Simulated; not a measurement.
# Tm2In2, PBE +U: a self-consistent calculation at fixed positions

Program: an electronic-structure code (development build), plane waves with its own PAW datasets. The cell is a known structure type with other elements put in, at an estimated volume. It was generated, and needn't be a real material.

## Input

Lengths are in Å, energies in eV and positions fractional. Keys for the starting density, mixing and convergence are left out.

```yaml
crystal:
  lattice:
    - [3.68055775, 3.68055775, 0.0]
    - [3.68055775, -3.68055775, 0.0]
    - [0.0, 0.0, 3.49797131]
  atoms:
    - { symbol: Tm, position: [0.0, 0.0, 0.0], spin: -1.0 }
    - { symbol: Tm, position: [0.5, 0.5, 0.0], spin: 1.0 }
    - { symbol: In, position: [0.0, 0.5, 0.5] }
    - { symbol: In, position: [0.5, 0.0, 0.5] }
kpoints:
  mp_grid: { grid: [4, 4, 5], shift: [0.0, 0.0, 0.0] }
magnetization:
  spin_polarized: true
scf:
  occupations: { method: fermi_dirac }
  lower_state_search: "off"
hamiltonian:
  pseudopotentials: { kind: paw }
  xc: pbe
  hubbard:
    projectors: all-electron-ortho-atomic
    sites: [{ species: Tm, l: f, u_eff: 4.58 }]
basis:
  ecutwfc: 420
```

## Result

- Free energy: -37019.2855 eV per cell, -9254.8214 eV per atom (its zero depends on the PAW datasets)
- Valence electrons: 72
- Spin: collinear
- Total spin moment of the cell: about 0.0 μB

Electrons near each atom are the smooth valence density's integral over a sphere (radii in Å: Tm 1.40, In 1.40). The spheres may overlap, only waves up to 11 Å⁻¹ are summed, and the values aren't ionic charges. The spin moments are the program's own, from other spheres that don't overlap.

| Atom | Electrons | Spin moment, μB |
|---|---|---|
| Tm 1 | 21.03 | -1.05 |
| Tm 2 | 21.03 | 1.05 |
| In 3 | 11.65 | 0.00 |
| In 4 | 11.65 | 0.00 |

Long-wave Fourier components of the smooth valence density, as the integral over the cell of the density times exp(-iG·r), in electrons:

| h k l | d, Å | Re | Im |
|---|---|---|---|
| 1 1 0 | 3.681 | 17.3 | 0.00 |
| 1 -1 0 | 3.681 | 17.3 | 0.00 |
| 0 0 1 | 3.498 | 17.1 | 0.00 |
| 0 2 0 | 2.603 | 42.1 | 0.00 |
| 2 0 0 | 2.603 | 42.1 | 0.00 |
| 1 1 1 | 2.535 | 41.3 | 0.00 |
| 1 1 -1 | 2.535 | 41.3 | 0.00 |
| 1 -1 1 | 2.535 | 41.3 | 0.00 |
| 1 -1 -1 | 2.535 | 41.3 | 0.00 |
| 0 2 1 | 2.088 | 14.6 | 0.00 |
| 0 2 -1 | 2.088 | 14.6 | 0.00 |
| 2 0 1 | 2.088 | 14.6 | 0.00 |
| 2 0 -1 | 2.088 | 14.6 | 0.00 |
| 2 2 0 | 1.840 | 29.8 | 0.00 |

This state isn't known to be the ground state. An open f shell has many self-consistent states, and a run often ends in a higher one.
